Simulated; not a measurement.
# Nb2Cu2Li2O8, r2SCAN: a self-consistent calculation at fixed positions

Program: an electronic-structure code (development build), plane waves with its own PAW datasets. The cell is a known structure type with other elements put in, at an estimated volume. It was generated, and needn't be a real material.

## Input

Lengths are in Å, energies in eV and positions fractional. Keys for the starting density, mixing and convergence are left out.

```yaml
crystal:
  lattice:
    - [0.0, 5.968882, 0.0]
    - [5.806561, 0.0, 0.0]
    - [2.903281, 2.984441, -4.49464]
  atoms:
    - { symbol: Nb, position: [0.637, 0.387, 0.226] }
    - { symbol: Nb, position: [0.363, 0.613, 0.774] }
    - { symbol: Cu, position: [0.0, 0.0, 0.0] }
    - { symbol: Cu, position: [0.5, 0.0, 0.0] }
    - { symbol: Li, position: [0.0, 0.0, 0.5] }
    - { symbol: Li, position: [0.0, 0.5, 0.5] }
    - { symbol: O, position: [0.285, 0.275, 0.45] }
    - { symbol: O, position: [0.765, 0.275, 0.45] }
    - { symbol: O, position: [0.715, 0.725, 0.55] }
    - { symbol: O, position: [0.235, 0.725, 0.55] }
    - { symbol: O, position: [0.25, 0.23, 0.0] }
    - { symbol: O, position: [0.25, 0.77, 0.0] }
    - { symbol: O, position: [0.75, 0.23, 0.0] }
    - { symbol: O, position: [0.75, 0.77, 0.0] }
kpoints:
  mp_grid: { grid: [4, 4, 4], shift: [0.0, 0.0, 0.5] }
magnetization:
  spin_polarized: false
scf:
  occupations: { method: fermi_dirac }
  lower_state_search: "off"
hamiltonian:
  pseudopotentials: { kind: paw }
  xc: r2scan
basis:
  ecutwfc: 500
```

## Result

- Free energy: -27356.0925 eV per cell, -1954.0066 eV per atom (its zero depends on the PAW datasets)
- Energy extrapolated to zero smearing: -27355.9884 eV per cell
- Valence electrons: 118
- k-points at the start of the run: 17
- Spin: not polarised

Electrons near each atom are the smooth valence density's integral over a sphere (radii in Å: Nb 1.40, Cu 1.40, Li 1.40, O 0.95). The spheres may overlap, only waves up to 11 Å⁻¹ are summed, and the values aren't ionic charges.

| Atom | Electrons |
|---|---|
| Nb 1 | 13.01 |
| Nb 2 | 13.01 |
| Cu 3 | 18.73 |
| Cu 4 | 18.73 |
| Li 5 | 3.05 |
| Li 6 | 3.05 |
| O 7 | 5.82 |
| O 8 | 5.82 |
| O 9 | 5.82 |
| O 10 | 5.82 |
| O 11 | 5.79 |
| O 12 | 5.79 |
| O 13 | 5.79 |
| O 14 | 5.79 |

Long-wave Fourier components of the smooth valence density, as its integral over the cell times exp(-iG·r), in electrons:

| h k l | d, Å | Re | Im |
|---|---|---|---|
| 1 0 0 | 4.973 | -9.32 | 0.00 |
| 1 0 1 | 4.973 | 9.32 | 0.00 |
| 0 1 0 | 4.878 | 18.4 | 0.00 |
| 0 1 1 | 4.878 | 18.4 | 0.00 |
| 0 0 1 | 4.495 | 32.1 | 0.00 |
| 1 1 2 | 3.054 | -13.7 | 0.00 |
| 1 -1 -1 | 3.054 | 13.7 | 0.00 |
| 1 1 0 | 3.054 | 13.7 | 0.00 |
| 1 -1 1 | 3.054 | -13.7 | 0.00 |
| 2 0 1 | 2.984 | 11.9 | 0.00 |
| 0 2 1 | 2.903 | 38.4 | 0.00 |
| 1 0 2 | 2.678 | 12.6 | 0.00 |
| 1 0 -1 | 2.678 | -12.6 | 0.00 |
| 0 1 2 | 2.663 | 43.3 | 0.00 |

This state isn't known to be the ground state.
